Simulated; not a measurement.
# HgON, B3LYP: a self-consistent calculation at fixed positions

Program: an electronic-structure code (development build), plane waves with its own PAW datasets. The system is an isolated atom, molecule or cluster in a periodic box.

## Input

Lengths are in Å, energies in eV and positions fractional. Keys for the starting density, mixing and convergence are left out.

```yaml
crystal:
  lattice:
    - [11.749785, 0.0, 0.0]
    - [0.0, 9.886531, 0.0]
    - [0.0, 0.0, 8.797139]
  atoms:
    - { symbol: Hg, position: [0.49506934, 0.501413697, 0.49627818] }
    - { symbol: O, position: [0.367388653, 0.436628128, 0.509302072] }
    - { symbol: "N", position: [0.632611347, 0.563371872, 0.490697928] }
kpoints:
  mp_grid: { grid: [1, 1, 1], shift: [0, 0, 0] }
magnetization:
  spin_polarized: true
scf:
  occupations: { method: fermi_dirac }
hamiltonian:
  pseudopotentials: { kind: paw }
  xc: b3lyp
basis:
  ecutwfc: 420
```

## Result

- Free energy: -14772.9593 eV per cell, -4924.3198 eV per atom (its zero depends on the PAW datasets)
- Energy extrapolated to zero smearing: -14772.9593 eV per cell
- Valence electrons: 31
- k-points at the start of the run: 1
- Spin: collinear
- Total spin moment of the cell: about 1.0 μB

Electrons near each atom are the smooth valence density's integral over a sphere (radii in Å: Hg 1.40, O 0.95, N 1.02). The spheres may overlap, only waves up to 11 Å⁻¹ are summed, and the values aren't ionic charges. The spin moments are the program's own, from other spheres that don't overlap.

| Atom | Electrons | Spin moment, μB |
|---|---|---|
| Hg 1 | 20.09 | 0.03 |
| O 2 | 5.81 | -0.38 |
| N 3 | 4.73 | 0.94 |

Long-wave Fourier components of the smooth valence density, as its integral over the cell times exp(-iG·r), in electrons:

| h k l | d, Å | Re | Im |
|---|---|---|---|
| 1 0 0 | 11.750 | -26.3 | -1.38 |
| 0 1 0 | 9.886 | -28.8 | -0.25 |
| 0 0 1 | 8.797 | -29.3 | -0.36 |
| 1 1 0 | 7.565 | 21.4 | 1.43 |
| 1 -1 0 | 7.565 | 27.7 | 1.17 |
| 1 0 1 | 7.042 | 25.3 | 1.73 |
| 1 0 -1 | 7.042 | 24.4 | 0.97 |
| 0 1 1 | 6.572 | 27.5 | 0.61 |
| 0 1 -1 | 6.572 | 27.0 | -0.09 |
| 2 0 0 | 5.875 | 15.9 | 2.18 |
| 1 1 1 | 5.736 | -20.9 | -1.78 |
| 1 1 -1 | 5.736 | -19.7 | -1.03 |
| 1 -1 1 | 5.736 | -26.6 | -1.48 |
| 1 -1 -1 | 5.736 | -26.0 | -0.78 |

This state isn't known to be the ground state.
